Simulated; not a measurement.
# CuGa15N16, r2SCAN +U: a self-consistent calculation at fixed positions

Program: an electronic-structure code (development build), plane waves with its own PAW datasets. The cell is a slab in vacuum. It was generated, and needn't be a real material.

## Input

Lengths are in Å, energies in eV and positions fractional. Keys for the starting density, mixing and convergence are left out.

```yaml
crystal:
  lattice:
    - [13.18767358, 0.0, 0.0]
    - [-6.59383679, 11.42086034, 0.0]
    - [0.0, 0.0, 12.0]
  atoms:
    - { symbol: Cu, position: [0.0, 0.0, 0.5], spin: 1.0 }
    - { symbol: Ga, position: [0.0, 0.25, 0.5] }
    - { symbol: Ga, position: [0.0, 0.5, 0.5] }
    - { symbol: Ga, position: [0.0, 0.75, 0.5] }
    - { symbol: Ga, position: [0.25, 0.0, 0.5] }
    - { symbol: Ga, position: [0.25, 0.25, 0.5] }
    - { symbol: Ga, position: [0.25, 0.5, 0.5] }
    - { symbol: Ga, position: [0.25, 0.75, 0.5] }
    - { symbol: Ga, position: [0.5, 0.0, 0.5] }
    - { symbol: Ga, position: [0.5, 0.25, 0.5] }
    - { symbol: Ga, position: [0.5, 0.5, 0.5] }
    - { symbol: Ga, position: [0.5, 0.75, 0.5] }
    - { symbol: Ga, position: [0.75, 0.0, 0.5] }
    - { symbol: Ga, position: [0.75, 0.25, 0.5] }
    - { symbol: Ga, position: [0.75, 0.5, 0.5] }
    - { symbol: Ga, position: [0.75, 0.75, 0.5] }
    - { symbol: "N", position: [0.083333333, 0.166666667, 0.5] }
    - { symbol: "N", position: [0.083333333, 0.416666667, 0.5] }
    - { symbol: "N", position: [0.083333333, 0.666666667, 0.5] }
    - { symbol: "N", position: [0.083333333, 0.916666667, 0.5] }
    - { symbol: "N", position: [0.333333333, 0.166666667, 0.5] }
    - { symbol: "N", position: [0.333333333, 0.416666667, 0.5] }
    - { symbol: "N", position: [0.333333333, 0.666666667, 0.5] }
    - { symbol: "N", position: [0.333333333, 0.916666667, 0.5] }
    - { symbol: "N", position: [0.583333333, 0.166666667, 0.5] }
    - { symbol: "N", position: [0.583333333, 0.416666667, 0.5] }
    - { symbol: "N", position: [0.583333333, 0.666666667, 0.5] }
    - { symbol: "N", position: [0.583333333, 0.916666667, 0.5] }
    - { symbol: "N", position: [0.833333333, 0.166666667, 0.5] }
    - { symbol: "N", position: [0.833333333, 0.416666667, 0.5] }
    - { symbol: "N", position: [0.833333333, 0.666666667, 0.5] }
    - { symbol: "N", position: [0.833333333, 0.916666667, 0.5] }
kpoints:
  mp_grid: { grid: [2, 2, 1], shift: [0.0, 0.0, 0.0] }
magnetization:
  spin_polarized: true
scf:
  occupations: { method: fermi_dirac, width: 0.0499 }
hamiltonian:
  pseudopotentials: { kind: paw }
  xc: r2scan
  hubbard:
    projectors: all-electron-ortho-atomic
    sites: [{ species: Cu, l: d, u_eff: 6.56 }]
basis:
  ecutwfc: 500
total_charge: -1
```

## Result

- Free energy: -69642.5411 eV per cell, -2176.3294 eV per atom (its zero depends on the PAW datasets)
- Energy extrapolated to zero smearing: -69642.5411 eV per cell
- Valence electrons: 295
- k-points at the start of the run: 4 (the crystal's symmetry wasn't imposed)
- Spin: collinear

Electrons near each atom are the smooth valence density's integral over a sphere (radii in Å: Cu 1.40, Ga 1.40, N 1.02). The spheres may overlap, only waves up to 11 Å⁻¹ are summed, and the values aren't ionic charges. The spin moments are the program's own, from other spheres that don't overlap.

| Atom | Electrons | Spin moment, μB |
|---|---|---|
| Cu 1 | 18.96 | 0.73 |
| Ga 2 | 12.62 | 0.00 |
| Ga 3 | 12.62 | 0.00 |
| Ga 4 | 12.62 | 0.00 |
| Ga 5 | 12.62 | 0.00 |
| Ga 6 | 12.62 | 0.00 |
| Ga 7 | 12.61 | 0.00 |
| Ga 8 | 12.61 | 0.00 |
| Ga 9 | 12.62 | 0.00 |
| Ga 10 | 12.62 | 0.00 |
| Ga 11 | 12.62 | 0.00 |
| Ga 12 | 12.61 | 0.00 |
| Ga 13 | 12.62 | 0.00 |
| Ga 14 | 12.62 | 0.00 |
| Ga 15 | 12.62 | 0.00 |
| Ga 16 | 12.62 | 0.00 |
| N 17 | 4.89 | 0.01 |
| N 18 | 4.92 | 0.00 |
| N 19 | 4.93 | 0.00 |
| N 20 | 4.89 | 0.05 |
| N 21 | 4.92 | 0.00 |
| N 22 | 4.92 | 0.00 |
| N 23 | 4.93 | 0.00 |
| N 24 | 4.92 | 0.01 |
| N 25 | 4.93 | 0.00 |
| N 26 | 4.93 | 0.00 |
| N 27 | 4.93 | 0.00 |
| N 28 | 4.92 | 0.01 |
| N 29 | 4.92 | 0.00 |
| N 30 | 4.93 | 0.00 |
| N 31 | 4.92 | 0.00 |
| N 32 | 4.89 | 0.05 |

Eigenvalues of the Hubbard occupation matrices (spin up; spin down):

- Cu 1 3d: 0.99 0.99 0.99 0.99 0.99; 0.27 0.98 0.99 1.00 1.00

Long-wave Fourier components of the smooth valence density, as its integral over the cell times exp(-iG·r), in electrons:

| h k l | d, Å | Re | Im |
|---|---|---|---|
| 0 0 1 | 12.000 | -287 | 0.00 |
| 0 1 0 | 11.421 | 6.22 | 0.02 |
| 1 0 0 | 11.421 | 6.25 | -0.02 |
| 1 -1 0 | 11.421 | 6.25 | 0.02 |
| 0 1 1 | 8.273 | -6.14 | -0.01 |
| 0 1 -1 | 8.273 | -6.14 | -0.01 |
| 1 0 1 | 8.273 | -6.16 | 0.02 |
| 1 0 -1 | 8.273 | -6.16 | 0.02 |
| 1 -1 1 | 8.273 | -6.16 | -0.02 |
| 1 -1 -1 | 8.273 | -6.16 | -0.02 |
| 1 1 0 | 6.594 | 6.08 | 0.01 |
| 1 -2 0 | 6.594 | 6.08 | -0.01 |
| 2 -1 0 | 6.594 | 6.10 | 0.00 |
| 0 0 2 | 6.000 | 265 | 0.00 |

This state isn't known to be the ground state.
